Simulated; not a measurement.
# Pd4As4Se4, a composed functional: a self-consistent calculation at fixed positions

Program: an electronic-structure code (development build), plane waves with its own PAW datasets. The cell is strained, with displaced atoms. It was generated, and needn't be a real material.

## Input

Lengths are in Å, energies in eV and positions fractional. Keys for the starting density, mixing and convergence are left out.

```yaml
crystal:
  lattice:
    - [6.077248, -0.099667, 0.086476]
    - [-0.099667, 5.806541, -0.187377]
    - [0.086476, -0.187377, 6.238441]
  atoms:
    - { symbol: Pd, position: [0.989157, 0.988649, 0.992756] }
    - { symbol: Pd, position: [0.494736, 0.997115, 0.506765] }
    - { symbol: Pd, position: [0.493122, 0.510519, 0.000151] }
    - { symbol: Pd, position: [0.016778, 0.519082, 0.49249] }
    - { symbol: As, position: [0.603693, 0.616894, 0.614086] }
    - { symbol: As, position: [0.888893, 0.362431, 0.127264] }
    - { symbol: As, position: [0.105703, 0.887116, 0.375776] }
    - { symbol: As, position: [0.417688, 0.123255, 0.898026] }
    - { symbol: Se, position: [0.375132, 0.390614, 0.390873] }
    - { symbol: Se, position: [0.118528, 0.62101, 0.867276] }
    - { symbol: Se, position: [0.874009, 0.132424, 0.632674] }
    - { symbol: Se, position: [0.621685, 0.885971, 0.119055] }
kpoints:
  mp_grid: { grid: [3, 3, 3], shift: [0.5, 0.5, 0.5] }
magnetization:
  spin_polarized: false
scf:
  occupations: { method: fermi_dirac }
  lower_state_search: "off"
hamiltonian:
  pseudopotentials: { kind: paw }
  xc: { exchange: { b88: 0.67, rpbe: 0.33 }, correlation: lyp }
basis:
  ecutwfc: 420
```

## Result

- Free energy: -69312.1829 eV per cell, -5776.0152 eV per atom (its zero depends on the PAW datasets)
- Energy extrapolated to zero smearing: -69312.0738 eV per cell
- Valence electrons: 196
- k-points at the start of the run: 14
- Spin: not polarised

Electrons near each atom are the smooth valence density's integral over a sphere (radii in Å: Pd 1.40, As 1.40, Se 1.40). The spheres may overlap, only waves up to 11 Å⁻¹ are summed, and the values aren't ionic charges.

| Atom | Electrons |
|---|---|
| Pd 1 | 17.63 |
| Pd 2 | 17.51 |
| Pd 3 | 17.58 |
| Pd 4 | 17.66 |
| As 5 | 14.15 |
| As 6 | 14.05 |
| As 7 | 14.12 |
| As 8 | 14.17 |
| Se 9 | 15.28 |
| Se 10 | 15.21 |
| Se 11 | 15.13 |
| Se 12 | 15.33 |

Long-wave Fourier components of the smooth valence density, as its integral over the cell times exp(-iG·r), in electrons:

| h k l | d, Å | Re | Im |
|---|---|---|---|
| 0 0 1 | 6.228 | -0.11 | 0.85 |
| 1 0 0 | 6.073 | -1.45 | 0.30 |
| 0 1 0 | 5.796 | 0.19 | 2.14 |
| 1 0 1 | 4.407 | -1.93 | 3.87 |
| 0 1 -1 | 4.379 | 4.55 | 0.66 |
| 1 0 -1 | 4.291 | 0.12 | 4.73 |
| 1 -1 0 | 4.262 | -2.80 | 7.58 |
| 1 1 0 | 4.127 | 3.13 | 9.65 |
| 0 1 1 | 4.118 | 3.97 | -0.12 |
| 1 -1 1 | 3.627 | 14.5 | -2.61 |
| 1 1 -1 | 3.482 | 17.8 | -2.28 |
| 1 -1 -1 | 3.417 | 14.7 | 4.88 |
| 1 1 1 | 3.400 | 12.5 | 4.60 |
| 0 0 2 | 3.114 | 52.8 | 0.67 |

This state isn't known to be the ground state.
